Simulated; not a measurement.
# Ir3PrSi2, PBE: a self-consistent calculation at fixed positions

Program: an electronic-structure code (development build), plane waves with its own PAW datasets. The cell is a known structure type with other elements put in, then strained and with its atoms displaced. It was generated, and needn't be a real material.

## Input

Lengths are in Å, energies in eV and positions fractional. Keys for the starting density, mixing and convergence are left out.

```yaml
crystal:
  lattice:
    - [3.010839, 5.007096, -0.069203]
    - [-2.882963, 4.933267, 0.068609]
    - [-0.077606, -0.000193, 3.279227]
  atoms:
    - { symbol: Ir, position: [0.495695, 0.544241, 0.503848] }
    - { symbol: Ir, position: [0.519967, 0.973492, 0.5245] }
    - { symbol: Ir, position: [0.0104, 0.516169, 0.481169] }
    - { symbol: Pr, position: [0.000231, 0.018711, 0.051216] }
    - { symbol: Si, position: [0.349791, 0.344969, 0.091287] }
    - { symbol: Si, position: [0.667934, 0.658532, 0.017281] }
kpoints:
  mp_grid: { grid: [4, 4, 6], shift: [0.5, 0.5, 0.0] }
magnetization:
  spin_polarized: false
scf:
  occupations: { method: fermi_dirac }
  lower_state_search: "off"
hamiltonian:
  pseudopotentials: { kind: paw }
  xc: pbe
basis:
  ecutwfc: 420
```

## Result

- Free energy: -44013.6687 eV per cell, -7335.6114 eV per atom (its zero depends on the PAW datasets)
- Energy extrapolated to zero smearing: -44013.4004 eV per cell
- Valence electrons: 72
- k-points at the start of the run: 48
- Spin: not polarised

Electrons near each atom are the smooth valence density's integral over a sphere (radii in Å: Ir 1.40, Pr 1.40, Si 1.40). The spheres may overlap, only waves up to 11 Å⁻¹ are summed, and the values aren't ionic charges.

| Atom | Electrons |
|---|---|
| Ir 1 | 16.69 |
| Ir 2 | 16.45 |
| Ir 3 | 16.33 |
| Pr 4 | 10.45 |
| Si 5 | 4.49 |
| Si 6 | 5.18 |

Long-wave Fourier components of the smooth valence density, as its integral over the cell times exp(-iG·r), in electrons:

| h k l | d, Å | Re | Im |
|---|---|---|---|
| 1 0 0 | 5.123 | -7.32 | 0.61 |
| 0 1 0 | 5.010 | -7.04 | 6.51 |
| 1 1 0 | 4.969 | -6.93 | -2.70 |
| 0 0 1 | 3.276 | -23.8 | -2.38 |
| 1 -1 0 | 2.944 | -2.46 | 5.98 |
| 2 1 0 | 2.919 | -2.10 | 2.77 |
| 1 2 0 | 2.856 | -1.56 | -1.02 |
| 1 0 -1 | 2.812 | 13.7 | 3.91 |
| 0 1 1 | 2.794 | 12.1 | -4.25 |
| 1 1 1 | 2.736 | 13.4 | -0.93 |
| 1 1 -1 | 2.734 | 12.4 | 1.88 |
| 1 0 1 | 2.711 | 12.0 | -3.96 |
| 0 1 -1 | 2.693 | 12.9 | -6.25 |
| 2 0 0 | 2.561 | 28.5 | -2.79 |

This state isn't known to be the ground state.
